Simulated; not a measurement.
# Cl8Ba4, r2SCAN: a self-consistent calculation at fixed positions

Program: an electronic-structure code (development build), plane waves with its own PAW datasets. The cell is a known structure type with other elements put in, then strained and with its atoms displaced. It was generated, and needn't be a real material.

## Input

Lengths are in Å, energies in eV and positions fractional. Keys for the starting density, mixing and convergence are left out.

```yaml
crystal:
  lattice:
    - [8.083699, -0.061201, 0.27823]
    - [-0.03665, 4.833979, 0.151399]
    - [0.333466, 0.303012, 9.692562]
  atoms:
    - { symbol: Cl, position: [0.059351, 0.265847, 0.834695] }
    - { symbol: Cl, position: [0.49482, 0.743747, 0.341031] }
    - { symbol: Cl, position: [0.527661, 0.240952, 0.654205] }
    - { symbol: Cl, position: [0.975847, 0.748703, 0.159476] }
    - { symbol: Ba, position: [0.260428, 0.267227, 0.101219] }
    - { symbol: Ba, position: [0.260667, 0.739265, 0.610054] }
    - { symbol: Ba, position: [0.750047, 0.258606, 0.396431] }
    - { symbol: Ba, position: [0.764328, 0.758064, 0.877788] }
    - { symbol: Cl, position: [0.138099, 0.247377, 0.421165] }
    - { symbol: Cl, position: [0.355276, 0.721738, 0.926327] }
    - { symbol: Cl, position: [0.622674, 0.218012, 0.075947] }
    - { symbol: Cl, position: [0.858807, 0.741305, 0.574694] }
kpoints:
  mp_grid: { grid: [3, 4, 2], shift: [0.0, 0.0, 0.0] }
magnetization:
  spin_polarized: false
scf:
  occupations: { method: gaussian, width: 0.0459 }
  lower_state_search: "off"
hamiltonian:
  pseudopotentials: { kind: paw }
  xc: r2scan
basis:
  ecutwfc: 500
```

## Result

- Free energy: -32560.6619 eV per cell, -2713.3885 eV per atom (its zero depends on the PAW datasets)
- Energy extrapolated to zero smearing: -32560.6619 eV per cell
- Valence electrons: 96
- k-points at the start of the run: 14
- Spin: not polarised

Electrons near each atom are the smooth valence density's integral over a sphere (radii in Å: Cl 1.28, Ba 1.40). The spheres may overlap, only waves up to 11 Å⁻¹ are summed, and the values aren't ionic charges.

| Atom | Electrons |
|---|---|
| Cl 1 | 6.22 |
| Cl 2 | 6.23 |
| Cl 3 | 6.24 |
| Cl 4 | 6.21 |
| Ba 5 | 7.34 |
| Ba 6 | 7.28 |
| Ba 7 | 7.30 |
| Ba 8 | 7.27 |
| Cl 9 | 6.25 |
| Cl 10 | 6.29 |
| Cl 11 | 6.26 |
| Cl 12 | 6.27 |

Long-wave Fourier components of the smooth valence density, as the integral over the cell of the density times exp(-iG·r), in electrons:

| h k l | d, Å | Re | Im |
|---|---|---|---|
| 0 0 1 | 9.661 | -0.71 | 0.84 |
| 1 0 0 | 8.068 | -1.10 | -1.03 |
| 1 0 1 | 6.416 | 0.28 | -2.05 |
| 1 0 -1 | 5.991 | -1.94 | -3.19 |
| 0 0 2 | 4.830 | 8.47 | -0.13 |
| 0 1 0 | 4.826 | -1.70 | 0.03 |
| 0 1 1 | 4.431 | -6.04 | -0.58 |
| 1 0 2 | 4.277 | -6.43 | 0.61 |
| 0 1 -1 | 4.212 | 5.97 | 0.53 |
| 1 -1 0 | 4.176 | 1.15 | 1.17 |
| 1 1 0 | 4.109 | -2.70 | 3.36 |
| 2 0 0 | 4.034 | -5.56 | -1.12 |
| 1 0 -2 | 4.023 | 3.85 | -2.11 |
| 1 1 1 | 3.909 | -5.05 | 2.84 |

This state isn't known to be the ground state.
